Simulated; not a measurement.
# ZnSb, a composed functional: a self-consistent calculation at fixed positions

Program: an electronic-structure code (development build), plane waves with its own PAW datasets. The cell is a known structure type with other elements put in, then strained and with its atoms displaced. It was generated, and needn't be a real material.

## Input

Lengths are in Å, energies in eV and positions fractional. Keys for the starting density, mixing and convergence are left out.

```yaml
crystal:
  lattice:
    - [0.001779, 3.078095, 3.124859]
    - [3.08276, 0.009734, 3.116904]
    - [3.115883, 3.103263, -0.02339]
  atoms:
    - { symbol: Zn, position: [0.009944, 0.024607, 0.963585] }
    - { symbol: Sb, position: [0.221094, 0.294167, 0.260147] }
kpoints:
  mp_grid: { grid: [3, 3, 3], shift: [0, 0, 0] }
magnetization:
  spin_polarized: false
scf:
  occupations: { method: methfessel_paxton, width: 0.1316 }
hamiltonian:
  pseudopotentials: { kind: paw }
  xc:
    exchange: pbe
    correlation: pbe
    exx: { coeff: 0.184, omega: 0.209 }
basis:
  ecutwfc: 420
```

## Result

The hybrid ran on the mesh above. Its free energy and density were then corrected to a 5×5×5 mesh, by adding the change that a PBE run showed between the two meshes.

- Free energy: -9806.2250 eV per cell, -4903.1125 eV per atom (its zero depends on the PAW datasets)
- Valence electrons: 27
- k-points at the start of the run: 14
- Spin: not polarised

Electrons near each atom are the smooth valence density's integral over a sphere (radii in Å: Zn 1.40, Sb 1.40). The spheres may overlap, only waves up to 11 Å⁻¹ are summed, and the values aren't ionic charges.

| Atom | Electrons |
|---|---|
| Zn 1 | 11.24 |
| Sb 2 | 13.07 |

Long-wave Fourier components of the smooth valence density, as its integral over the cell times exp(-iG·r), in electrons:

| h k l | d, Å | Re | Im |
|---|---|---|---|
| 0 0 1 | 3.617 | 8.32 | -8.02 |
| 1 1 1 | 3.582 | 10.8 | 10.1 |
| 1 0 0 | 3.578 | 11.0 | -10.5 |
| 0 1 0 | 3.566 | 6.29 | -11.1 |
| 1 1 0 | 3.132 | -0.71 | -0.98 |
| 0 1 1 | 3.098 | -0.02 | 3.69 |
| 1 0 1 | 3.086 | -0.57 | 0.34 |
| 1 0 -1 | 2.214 | 13.0 | -0.41 |
| 0 1 -1 | 2.204 | 12.7 | -3.94 |
| 1 1 2 | 2.199 | 13.0 | 0.21 |
| 2 1 1 | 2.193 | 13.5 | -0.21 |
| 1 2 1 | 2.192 | 12.7 | -3.73 |
| 1 -1 0 | 2.174 | 12.6 | 3.49 |
| 1 1 -1 | 1.894 | 5.30 | -8.04 |

This state isn't known to be the ground state.
